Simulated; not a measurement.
# InO2Tm2, a composed functional: a self-consistent calculation at fixed positions

Program: an electronic-structure code (development build), plane waves with its own PAW datasets. The cell is a known structure type with other elements put in, then strained and with its atoms displaced. It was generated, and needn't be a real material.

## Input

Lengths are in Å, energies in eV and positions fractional. Keys for the starting density, mixing and convergence are left out.

```yaml
crystal:
  lattice:
    - [-0.020727, 3.798415, -0.029488]
    - [3.719956, -0.020727, 0.052739]
    - [1.766252, 1.935454, -6.108204]
  atoms:
    - { symbol: In, position: [0.045823, 0.997602, 0.005087] }
    - { symbol: O, position: [0.238802, 0.754192, 0.499472] }
    - { symbol: O, position: [0.726669, 0.267061, 0.503339] }
    - { symbol: Tm, position: [0.349872, 0.327319, 0.330371] }
    - { symbol: Tm, position: [0.643901, 0.666671, 0.686497] }
kpoints:
  mp_grid: { grid: [5, 5, 3], shift: [0.0, 0.5, 0.5] }
magnetization:
  spin_polarized: false
scf:
  occupations: { method: fermi_dirac }
  lower_state_search: standard
hamiltonian:
  pseudopotentials: { kind: paw }
  xc: { exchange: r2scan, correlation: pbe }
basis:
  ecutwfc: 500
```

## Result

- Free energy: -32594.7901 eV per cell, -6518.9580 eV per atom (its zero depends on the PAW datasets)
- Energy extrapolated to zero smearing: -32594.5275 eV per cell
- Valence electrons: 71
- k-points at the start of the run: 38
- Spin: not polarised

Electrons near each atom are the smooth valence density's integral over a sphere (radii in Å: In 1.40, O 0.95, Tm 1.40). The spheres may overlap, only waves up to 11 Å⁻¹ are summed, and the values aren't ionic charges.

| Atom | Electrons |
|---|---|
| In 1 | 11.43 |
| O 2 | 5.85 |
| O 3 | 5.85 |
| Tm 4 | 21.24 |
| Tm 5 | 21.13 |

Long-wave Fourier components of the smooth valence density, as its integral over the cell times exp(-iG·r), in electrons:

| h k l | d, Å | Re | Im |
|---|---|---|---|
| 0 0 1 | 6.117 | -18.1 | 0.69 |
| 1 0 1 | 3.643 | -7.26 | -2.22 |
| 1 0 0 | 3.612 | -13.0 | -2.95 |
| 0 1 0 | 3.586 | -8.48 | -0.16 |
| 0 1 1 | 3.531 | -10.7 | 0.50 |
| 0 0 2 | 3.059 | -2.50 | 1.44 |
| 1 0 2 | 2.801 | 36.7 | -5.06 |
| 0 1 -1 | 2.787 | 37.4 | 2.46 |
| 1 0 -1 | 2.759 | 36.5 | 0.41 |
| 0 1 2 | 2.711 | 35.5 | -2.83 |
| 1 -1 0 | 2.671 | 27.1 | -3.43 |
| 1 1 1 | 2.643 | 27.0 | -2.67 |
| 1 -1 1 | 2.476 | -1.96 | 0.11 |
| 1 1 0 | 2.434 | 2.41 | -1.75 |

This state isn't known to be the ground state.
